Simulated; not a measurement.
# K2Al2Si2O8B, PBE: a self-consistent calculation at fixed positions

Program: an electronic-structure code (development build), plane waves with its own PAW datasets. The cell is a crystal's, with a point defect. It was generated, and needn't be a real material.

## Input

Lengths are in Å, energies in eV and positions fractional. Keys for the starting density, mixing and convergence are left out.

```yaml
crystal:
  lattice:
    - [5.135286, -0.051604, -0.044578]
    - [-2.612334, 4.561866, 0.0291]
    - [-0.075086, 0.013247, 8.933065]
  atoms:
    - { symbol: K, position: [0.983273, 0.987185, 0.257768] }
    - { symbol: K, position: [0.0074, 0.995803, 0.74275] }
    - { symbol: Al, position: [0.305879, 0.667902, 0.044217] }
    - { symbol: Al, position: [0.633528, 0.323257, 0.553511] }
    - { symbol: Si, position: [0.365105, 0.672647, 0.431589] }
    - { symbol: Si, position: [0.672589, 0.326121, 0.934299] }
    - { symbol: O, position: [0.396431, 0.977314, 0.496262] }
    - { symbol: O, position: [0.396738, 0.379358, 0.994391] }
    - { symbol: O, position: [0.023861, 0.383292, 0.489462] }
    - { symbol: O, position: [0.64566, 0.030822, 0.979208] }
    - { symbol: O, position: [0.610844, 0.613568, 0.49] }
    - { symbol: O, position: [0.023901, 0.61797, 0.985649] }
    - { symbol: O, position: [0.3505, 0.681428, 0.242304] }
    - { symbol: O, position: [0.672432, 0.327219, 0.740181] }
    - { symbol: B, position: [0.309117, 0.681692, 0.654257] }
kpoints:
  mp_grid: { grid: [4, 4, 2], shift: [0.5, 0.0, 0.0] }
magnetization:
  spin_polarized: false
scf:
  occupations: { method: methfessel_paxton, width: 0.0153 }
  lower_state_search: "off"
hamiltonian:
  pseudopotentials: { kind: paw }
  xc: pbe
total_charge: -2
basis:
  ecutwfc: 420
```

## Result

- Free energy: -10108.5504 eV per cell, -673.9034 eV per atom (its zero depends on the PAW datasets)
- Energy extrapolated to zero smearing: -10108.5505 eV per cell
- Valence electrons: 85
- k-points at the start of the run: 16
- Spin: not polarised

Electrons near each atom are the smooth valence density's integral over a sphere (radii in Å: K 1.40, Al 1.40, Si 1.40, O 0.95, B 1.15). The spheres may overlap, only waves up to 11 Å⁻¹ are summed, and the values aren't ionic charges.

| Atom | Electrons |
|---|---|
| K 1 | 7.90 |
| K 2 | 7.94 |
| Al 3 | 5.37 |
| Al 4 | 4.86 |
| Si 5 | 7.45 |
| Si 6 | 6.74 |
| O 7 | 5.96 |
| O 8 | 5.84 |
| O 9 | 5.79 |
| O 10 | 5.94 |
| O 11 | 6.04 |
| O 12 | 6.04 |
| O 13 | 5.88 |
| O 14 | 5.89 |
| B 15 | 2.62 |

Long-wave Fourier components of the smooth valence density, as its integral over the cell times exp(-iG·r), in electrons:

| h k l | d, Å | Re | Im |
|---|---|---|---|
| 0 0 1 | 8.932 | -2.42 | 3.08 |
| 0 1 0 | 4.535 | -1.06 | 2.45 |
| 1 -1 0 | 4.506 | -3.10 | 3.10 |
| 0 0 2 | 4.466 | 11.6 | 2.77 |
| 1 0 0 | 4.430 | -2.26 | -1.61 |
| 1 -1 -1 | 4.050 | -10.8 | -0.67 |
| 0 1 1 | 4.048 | 9.74 | -3.67 |
| 0 1 -1 | 4.040 | -9.58 | -3.03 |
| 1 -1 1 | 3.997 | 9.08 | -5.36 |
| 1 0 -1 | 3.990 | 9.31 | 2.04 |
| 1 0 1 | 3.948 | -6.70 | 2.12 |
| 1 -1 -2 | 3.198 | -11.2 | 1.22 |
| 0 1 2 | 3.187 | -10.9 | -1.30 |
| 0 1 -2 | 3.178 | -13.0 | -1.96 |

This state isn't known to be the ground state.
